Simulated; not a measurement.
# Eu2SnH6, PBE: a self-consistent calculation at fixed positions

Program: an electronic-structure code (development build), plane waves with its own PAW datasets. The cell is a known structure type with other elements put in, then strained and with its atoms displaced. It was generated, and needn't be a real material.

## Input

Lengths are in Å, energies in eV and positions fractional. Keys for the starting density, mixing and convergence are left out.

```yaml
crystal:
  lattice:
    - [5.529511, -0.02302, 0.0324]
    - [-2.784692, 4.875733, -0.015261]
    - [0.024128, 0.000808, 4.237331]
  atoms:
    - { symbol: Eu, position: [0.325445, 0.651951, 0.267525] }
    - { symbol: Eu, position: [0.682441, 0.335794, 0.72613] }
    - { symbol: Sn, position: [0.990912, 0.01834, 0.969936] }
    - { symbol: H, position: [0.834822, 0.187581, 0.241295] }
    - { symbol: H, position: [0.831027, 0.658938, 0.245114] }
    - { symbol: H, position: [0.353793, 0.184, 0.243456] }
    - { symbol: H, position: [0.170682, 0.820578, 0.735767] }
    - { symbol: H, position: [0.636143, 0.825559, 0.76077] }
    - { symbol: H, position: [0.155832, 0.349687, 0.760218] }
kpoints:
  mp_grid: { grid: [4, 4, 4], shift: [0.5, 0.5, 0.5] }
magnetization:
  spin_polarized: false
scf:
  occupations: { method: fermi_dirac, width: 0.0196 }
  lower_state_search: "off"
hamiltonian:
  pseudopotentials: { kind: paw }
  xc: pbe
basis:
  ecutwfc: 420
```

## Result

- Free energy: -23638.6094 eV per cell, -2626.5122 eV per atom (its zero depends on the PAW datasets)
- Energy extrapolated to zero smearing: -23638.5873 eV per cell
- Valence electrons: 54
- k-points at the start of the run: 32
- Spin: not polarised

Electrons near each atom are the smooth valence density's integral over a sphere (radii in Å: Eu 1.40, Sn 1.40, H 0.66). The spheres may overlap, only waves up to 11 Å⁻¹ are summed, and the values aren't ionic charges.

| Atom | Electrons |
|---|---|
| Eu 1 | 14.75 |
| Eu 2 | 14.76 |
| Sn 3 | 12.43 |
| H 4 | 0.64 |
| H 5 | 0.61 |
| H 6 | 0.61 |
| H 7 | 0.61 |
| H 8 | 0.63 |
| H 9 | 0.66 |

Long-wave Fourier components of the smooth valence density, as its integral over the cell times exp(-iG·r), in electrons:

| h k l | d, Å | Re | Im |
|---|---|---|---|
| 0 1 0 | 4.864 | -3.06 | -1.83 |
| 1 -1 0 | 4.824 | -2.41 | 2.80 |
| 1 0 0 | 4.790 | 0.21 | 0.89 |
| 0 0 1 | 4.237 | 7.03 | 1.86 |
| 1 -1 1 | 3.199 | 25.2 | 2.14 |
| 0 1 1 | 3.196 | 25.3 | 1.65 |
| 0 1 -1 | 3.194 | -5.78 | -3.04 |
| 1 0 1 | 3.190 | -7.29 | 2.27 |
| 1 -1 -1 | 3.168 | -5.60 | 1.54 |
| 1 0 -1 | 3.158 | 26.1 | -1.89 |
| 1 -2 0 | 2.807 | 24.2 | 0.24 |
| 1 1 0 | 2.787 | 24.3 | -0.27 |
| 2 -1 0 | 2.764 | 23.9 | 0.16 |
| 0 2 0 | 2.432 | -1.76 | -1.90 |

This state isn't known to be the ground state.
